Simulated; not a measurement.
# Ce4Co2Si6, PBE: a self-consistent calculation at fixed positions

Program: an electronic-structure code (development build), plane waves with its own PAW datasets. The cell is disordered. It was generated, and needn't be a real material.

## Input

Lengths are in Å, energies in eV and positions fractional. Keys for the starting density, mixing and convergence are left out.

```yaml
crystal:
  lattice:
    - [7.37905, -0.106342, 0.232279]
    - [0.334282, 6.110608, 0.793012]
    - [0.084214, 1.14213, 5.932407]
  atoms:
    - { symbol: Ce, position: [0.247696, 0.604351, 0.856169] }
    - { symbol: Ce, position: [0.06978, 0.746764, 0.322901] }
    - { symbol: Ce, position: [0.525007, 0.853635, 0.143142] }
    - { symbol: Ce, position: [0.90748, 0.290375, 0.202567] }
    - { symbol: Co, position: [0.901004, 0.94817, 0.859899] }
    - { symbol: Co, position: [0.510377, 0.319879, 0.182962] }
    - { symbol: Si, position: [0.255045, 0.147765, 0.813313] }
    - { symbol: Si, position: [0.699138, 0.615725, 0.845637] }
    - { symbol: Si, position: [0.731119, 0.527004, 0.499825] }
    - { symbol: Si, position: [0.31661, 0.049249, 0.45607] }
    - { symbol: Si, position: [0.433734, 0.406817, 0.535366] }
    - { symbol: Si, position: [0.979415, 0.346545, 0.714595] }
kpoints:
  mp_grid: { grid: [3, 3, 3], shift: [0.5, 0.5, 0.5] }
magnetization:
  spin_polarized: false
scf:
  occupations: { method: fermi_dirac }
  lower_state_search: "off"
hamiltonian:
  pseudopotentials: { kind: paw }
  xc: pbe
basis:
  ecutwfc: 420
```

## Result

- Free energy: -40369.1298 eV per cell, -3364.0941 eV per atom (its zero depends on the PAW datasets)
- Energy extrapolated to zero smearing: -40368.7342 eV per cell
- Valence electrons: 106
- k-points at the start of the run: 14
- Spin: not polarised

Electrons near each atom are the smooth valence density's integral over a sphere (radii in Å: Ce 1.40, Co 1.39, Si 1.40). The spheres may overlap, only waves up to 11 Å⁻¹ are summed, and the values aren't ionic charges.

| Atom | Electrons |
|---|---|
| Ce 1 | 9.48 |
| Ce 2 | 9.46 |
| Ce 3 | 9.42 |
| Ce 4 | 9.42 |
| Co 5 | 16.35 |
| Co 6 | 16.61 |
| Si 7 | 3.53 |
| Si 8 | 3.34 |
| Si 9 | 3.70 |
| Si 10 | 3.36 |
| Si 11 | 3.54 |
| Si 12 | 3.67 |

Long-wave Fourier components of the smooth valence density, as its integral over the cell times exp(-iG·r), in electrons:

| h k l | d, Å | Re | Im |
|---|---|---|---|
| 1 0 0 | 7.373 | 2.11 | 2.43 |
| 0 1 0 | 5.856 | -0.67 | -0.81 |
| 0 0 1 | 5.734 | 19.8 | -11.1 |
| 0 1 1 | 4.942 | -5.49 | 8.28 |
| 1 1 0 | 4.659 | 16.1 | 17.8 |
| 1 0 1 | 4.593 | 0.18 | 23.5 |
| 1 -1 0 | 4.515 | 7.10 | -4.35 |
| 1 0 -1 | 4.462 | -3.63 | -12.3 |
| 1 1 1 | 4.210 | 3.82 | 9.16 |
| 1 -1 -1 | 4.008 | 21.8 | -3.49 |
| 2 0 0 | 3.687 | 21.0 | 11.9 |
| 0 1 -1 | 3.575 | 18.4 | -8.58 |
| 1 1 -1 | 3.219 | 8.20 | 8.37 |
| 1 -1 1 | 3.216 | -8.48 | 19.0 |

This state isn't known to be the ground state.
